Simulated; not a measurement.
# AgMgAs, HSE06: a self-consistent calculation at fixed positions

Program: an electronic-structure code (development build), plane waves with its own PAW datasets. The cell is strained, with displaced atoms. It was generated, and needn't be a real material.

## Input

Lengths are in Å, energies in eV and positions fractional. Keys for the starting density, mixing and convergence are left out.

```yaml
crystal:
  lattice:
    - [0.016146, 3.223674, 3.203793]
    - [3.228023, 0.013439, 3.206499]
    - [3.208315, 3.206673, 0.033147]
  atoms:
    - { symbol: Ag, position: [0.257504, 0.241099, 0.254864] }
    - { symbol: Mg, position: [0.995915, 0.010947, 0.004086] }
    - { symbol: As, position: [0.483582, 0.512448, 0.499314] }
kpoints:
  mp_grid: { grid: [3, 3, 3], shift: [0, 0, 0] }
magnetization:
  spin_polarized: false
scf:
  occupations: { method: fermi_dirac, width: 0.0519 }
hamiltonian:
  pseudopotentials: { kind: paw }
  xc: hse06
basis:
  ecutwfc: 420
```

## Result

The hybrid ran on the mesh above. Its free energy and density were then corrected to a 5×5×5 mesh, by adding the change that a PBE run showed between the two meshes.

- Free energy: -14375.8085 eV per cell, -4791.9362 eV per atom (its zero depends on the PAW datasets)
- Valence electrons: 44
- k-points at the start of the run: 14
- Spin: not polarised

Electrons near each atom are the smooth valence density's integral over a sphere (radii in Å: Ag 1.40, Mg 1.40, As 1.40). The spheres may overlap, only waves up to 11 Å⁻¹ are summed, and the values aren't ionic charges.

| Atom | Electrons |
|---|---|
| Ag 1 | 18.19 |
| Mg 2 | 8.75 |
| As 3 | 13.97 |

Long-wave Fourier components of the smooth valence density, as the integral over the cell of the density times exp(-iG·r), in electrons:

| h k l | d, Å | Re | Im |
|---|---|---|---|
| 1 1 1 | 3.722 | -3.48 | 13.5 |
| 0 1 0 | 3.701 | -2.94 | -14.0 |
| 1 0 0 | 3.697 | -4.38 | -15.3 |
| 0 0 1 | 3.671 | -4.18 | -14.6 |
| 0 1 1 | 3.210 | 4.40 | -1.80 |
| 1 0 1 | 3.208 | 4.43 | 2.16 |
| 1 1 0 | 3.188 | 4.44 | -0.17 |
| 1 2 1 | 2.275 | 24.0 | -0.91 |
| 2 1 1 | 2.272 | 23.9 | 0.10 |
| 1 -1 0 | 2.271 | 23.8 | 1.01 |
| 1 1 2 | 2.268 | 23.9 | -0.83 |
| 0 1 -1 | 2.251 | 23.7 | -0.08 |
| 1 0 -1 | 2.249 | 23.7 | 0.93 |
| 1 2 2 | 1.941 | -1.25 | -8.59 |

This state isn't known to be the ground state.
